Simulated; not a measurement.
# P2Se7VCs, r2SCAN: a self-consistent calculation at fixed positions

Program: an electronic-structure code (development build), plane waves with its own PAW datasets. The cell is a known structure type with other elements put in, then strained and with its atoms displaced. It was generated, and needn't be a real material.

## Input

Lengths are in Å, energies in eV and positions fractional. Keys for the starting density, mixing and convergence are left out.

```yaml
crystal:
  lattice:
    - [4.529926, 4.973881, 0.095092]
    - [4.569221, -5.009391, -0.012119]
    - [0.947349, -0.078974, -6.800692]
  atoms:
    - { symbol: P, position: [0.948865, 0.663297, 0.557741] }
    - { symbol: P, position: [0.365246, 0.049828, 0.441174] }
    - { symbol: Se, position: [0.701136, 0.630115, 0.763413] }
    - { symbol: Se, position: [0.369177, 0.329128, 0.222668] }
    - { symbol: Se, position: [0.841465, 0.529389, 0.334187] }
    - { symbol: Se, position: [0.473444, 0.125251, 0.687661] }
    - { symbol: Se, position: [0.176441, 0.545254, 0.715957] }
    - { symbol: Se, position: [0.423552, 0.822189, 0.270308] }
    - { symbol: Se, position: [0.007239, 0.968845, 0.498599] }
    - { symbol: V, position: [0.500577, 0.506167, 0.498611] }
    - { symbol: Cs, position: [0.8985, 0.098746, 0.027407] }
kpoints:
  mp_grid: { grid: [3, 3, 3], shift: [0.5, 0.0, 0.0] }
magnetization:
  spin_polarized: false
scf:
  occupations: { method: fermi_dirac, width: 0.0698 }
  lower_state_search: "off"
hamiltonian:
  pseudopotentials: { kind: paw }
  xc: r2scan
basis:
  ecutwfc: 500
```

## Result

- Free energy: -48471.8955 eV per cell, -4406.5360 eV per atom (its zero depends on the PAW datasets)
- Energy extrapolated to zero smearing: -48471.8323 eV per cell
- Valence electrons: 144
- k-points at the start of the run: 14
- Spin: not polarised

Electrons near each atom are the smooth valence density's integral over a sphere (radii in Å: P 1.39, Se 1.40, V 1.40, Cs 1.40). The spheres may overlap, only waves up to 11 Å⁻¹ are summed, and the values aren't ionic charges.

| Atom | Electrons |
|---|---|
| P 1 | 5.95 |
| P 2 | 5.38 |
| Se 3 | 15.29 |
| Se 4 | 15.06 |
| Se 5 | 15.39 |
| Se 6 | 15.31 |
| Se 7 | 15.23 |
| Se 8 | 15.25 |
| Se 9 | 15.31 |
| V 10 | 12.07 |
| Cs 11 | 6.69 |

Long-wave Fourier components of the smooth valence density, as its integral over the cell times exp(-iG·r), in electrons:

| h k l | d, Å | Re | Im |
|---|---|---|---|
| 0 0 1 | 6.808 | -41.2 | -0.59 |
| 0 1 0 | 6.710 | -18.7 | 8.87 |
| 1 0 0 | 6.678 | -17.6 | -4.99 |
| 0 1 1 | 5.067 | -0.30 | -13.0 |
| 1 -1 0 | 4.991 | 15.9 | -18.6 |
| 1 0 1 | 4.972 | -5.37 | 8.40 |
| 1 0 -1 | 4.586 | 5.93 | -2.30 |
| 0 1 -1 | 4.535 | 7.48 | -5.17 |
| 1 1 0 | 4.512 | -8.99 | 0.92 |
| 1 -1 -1 | 4.068 | -8.75 | 19.7 |
| 1 1 1 | 4.006 | -23.9 | -7.42 |
| 1 -1 1 | 3.984 | -6.91 | 15.6 |
| 1 1 -1 | 3.556 | 9.93 | 7.28 |
| 0 0 2 | 3.404 | -31.6 | -2.86 |

This state isn't known to be the ground state.
